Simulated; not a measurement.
# Au4Si4, PBE: a self-consistent calculation at fixed positions

Program: an electronic-structure code (development build), plane waves with its own PAW datasets. The cell is a known structure type with other elements put in, then strained and with its atoms displaced. It was generated, and needn't be a real material.

## Input

Lengths are in Å, energies in eV and positions fractional. Keys for the starting density, mixing and convergence are left out.

```yaml
crystal:
  lattice:
    - [4.903574, -0.09313, 0.078546]
    - [-0.09313, 4.731555, -0.117833]
    - [0.078546, -0.117833, 4.913777]
  atoms:
    - { symbol: Au, position: [0.145413, 0.125856, 0.059614] }
    - { symbol: Au, position: [0.331316, 0.854434, 0.5963] }
    - { symbol: Au, position: [0.66491, 0.371069, 0.862886] }
    - { symbol: Au, position: [0.847323, 0.62556, 0.384589] }
    - { symbol: Si, position: [0.916736, 0.773102, 0.849636] }
    - { symbol: Si, position: [0.680761, 0.215255, 0.380449] }
    - { symbol: Si, position: [0.341083, 0.67014, 0.1447] }
    - { symbol: Si, position: [0.234264, 0.356074, 0.657564] }
kpoints:
  mp_grid: { grid: [4, 4, 4], shift: [0.0, 0.5, 0.5] }
magnetization:
  spin_polarized: false
scf:
  occupations: { method: fermi_dirac }
  lower_state_search: "off"
hamiltonian:
  pseudopotentials: { kind: paw }
  xc: pbe
basis:
  ecutwfc: 420
```

## Result

- Free energy: -55132.0895 eV per cell, -6891.5112 eV per atom (its zero depends on the PAW datasets)
- Energy extrapolated to zero smearing: -55132.0357 eV per cell
- Valence electrons: 92
- k-points at the start of the run: 32
- Spin: not polarised

Electrons near each atom are the smooth valence density's integral over a sphere (radii in Å: Au 1.40, Si 1.40). The spheres may overlap, only waves up to 11 Å⁻¹ are summed, and the values aren't ionic charges.

| Atom | Electrons |
|---|---|
| Au 1 | 18.38 |
| Au 2 | 18.42 |
| Au 3 | 18.42 |
| Au 4 | 18.45 |
| Si 5 | 4.35 |
| Si 6 | 4.12 |
| Si 7 | 3.76 |
| Si 8 | 4.04 |

Long-wave Fourier components of the smooth valence density, as its integral over the cell times exp(-iG·r), in electrons:

| h k l | d, Å | Re | Im |
|---|---|---|---|
| 0 0 1 | 4.908 | -0.04 | 5.12 |
| 1 0 0 | 4.899 | 2.92 | -0.81 |
| 0 1 0 | 4.725 | -3.01 | 1.26 |
| 1 0 1 | 3.521 | 5.34 | -15.9 |
| 0 1 -1 | 3.488 | -0.83 | -27.1 |
| 1 -1 0 | 3.466 | -1.36 | -28.1 |
| 1 0 -1 | 3.415 | 1.55 | 12.7 |
| 1 1 0 | 3.339 | 3.99 | -26.5 |
| 0 1 1 | 3.325 | 6.67 | -26.0 |
| 1 -1 1 | 2.910 | 18.5 | -10.8 |
| 1 1 -1 | 2.777 | 8.63 | -18.3 |
| 1 -1 -1 | 2.759 | 14.0 | 12.8 |
| 1 1 1 | 2.744 | 11.8 | 13.9 |
| 0 0 2 | 2.454 | 9.63 | 3.56 |

This state isn't known to be the ground state.
